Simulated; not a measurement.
# Tl2HgSnSb4, a composed functional: a self-consistent calculation at fixed positions

Program: an electronic-structure code (development build), plane waves with its own PAW datasets. The cell is a known structure type with other elements put in, at an estimated volume. It was generated, and needn't be a real material.

## Input

Lengths are in Å, energies in eV and positions fractional. Keys for the starting density, mixing and convergence are left out.

```yaml
crystal:
  lattice:
    - [-4.062335, 4.062335, 3.462443]
    - [4.062335, -4.062335, 3.462443]
    - [4.062335, 4.062335, -3.462443]
  atoms:
    - { symbol: Tl, position: [0.5, 0.0, 0.5] }
    - { symbol: Tl, position: [0.0, 0.5, 0.5] }
    - { symbol: Hg, position: [0.5, 0.5, 0.0] }
    - { symbol: Sn, position: [0.0, 0.0, 0.0] }
    - { symbol: Sb, position: [0.42321, 0.42321, 0.36514] }
    - { symbol: Sb, position: [0.57679, 0.94193, 0.0] }
    - { symbol: Sb, position: [0.05807, 0.05807, 0.63486] }
    - { symbol: Sb, position: [0.94193, 0.57679, 0.0] }
kpoints:
  mp_grid: { grid: [2, 2, 2], shift: [0, 0, 0] }
magnetization:
  spin_polarized: false
scf:
  occupations: { method: fermi_dirac }
hamiltonian:
  pseudopotentials: { kind: paw }
  xc:
    exchange: pbe
    correlation: pbe
    exx: { coeff: 0.488, omega: 0.313 }
basis:
  ecutwfc: 420
```

## Result

The hybrid ran on the mesh above. Its free energy and density were then corrected to a 4×4×3 mesh, by adding the change that a PBE run showed between the two meshes.

- Free energy: -68722.9371 eV per cell, -8590.3671 eV per atom (its zero depends on the PAW datasets)
- Valence electrons: 120
- k-points at the start of the run: 4
- Spin: not polarised

Electrons near each atom are the smooth valence density's integral over a sphere (radii in Å: Tl 1.40, Hg 1.40, Sn 1.40, Sb 1.40). The spheres may overlap, only waves up to 11 Å⁻¹ are summed, and the values aren't ionic charges.

| Atom | Electrons |
|---|---|
| Tl 1 | 11.19 |
| Tl 2 | 11.19 |
| Hg 3 | 18.73 |
| Sn 4 | 12.47 |
| Sb 5 | 13.05 |
| Sb 6 | 13.06 |
| Sb 7 | 13.06 |
| Sb 8 | 13.06 |

Long-wave Fourier components of the smooth valence density, as its integral over the cell times exp(-iG·r), in electrons:

| h k l | d, Å | Re | Im |
|---|---|---|---|
| 0 0 1 | 5.745 | 16.3 | 0.00 |
| 1 -1 0 | 5.745 | 16.3 | 0.00 |
| 0 1 0 | 5.270 | -4.36 | 0.00 |
| 0 1 -1 | 5.270 | -4.36 | 0.00 |
| 1 0 0 | 5.270 | -4.36 | 0.00 |
| 1 0 -1 | 5.270 | -4.36 | 0.00 |
| 1 -1 1 | 4.062 | 14.3 | 0.00 |
| 1 -1 -1 | 4.062 | 14.3 | 0.00 |
| 1 1 -1 | 3.462 | -0.36 | 0.00 |
| 0 1 1 | 3.217 | -5.17 | 25.5 |
| 0 1 -2 | 3.217 | -5.17 | 25.5 |
| 1 0 1 | 3.217 | -5.17 | 25.5 |
| 1 0 -2 | 3.217 | -5.17 | 25.5 |
| 1 -2 0 | 3.217 | -5.17 | 25.5 |

This state isn't known to be the ground state.
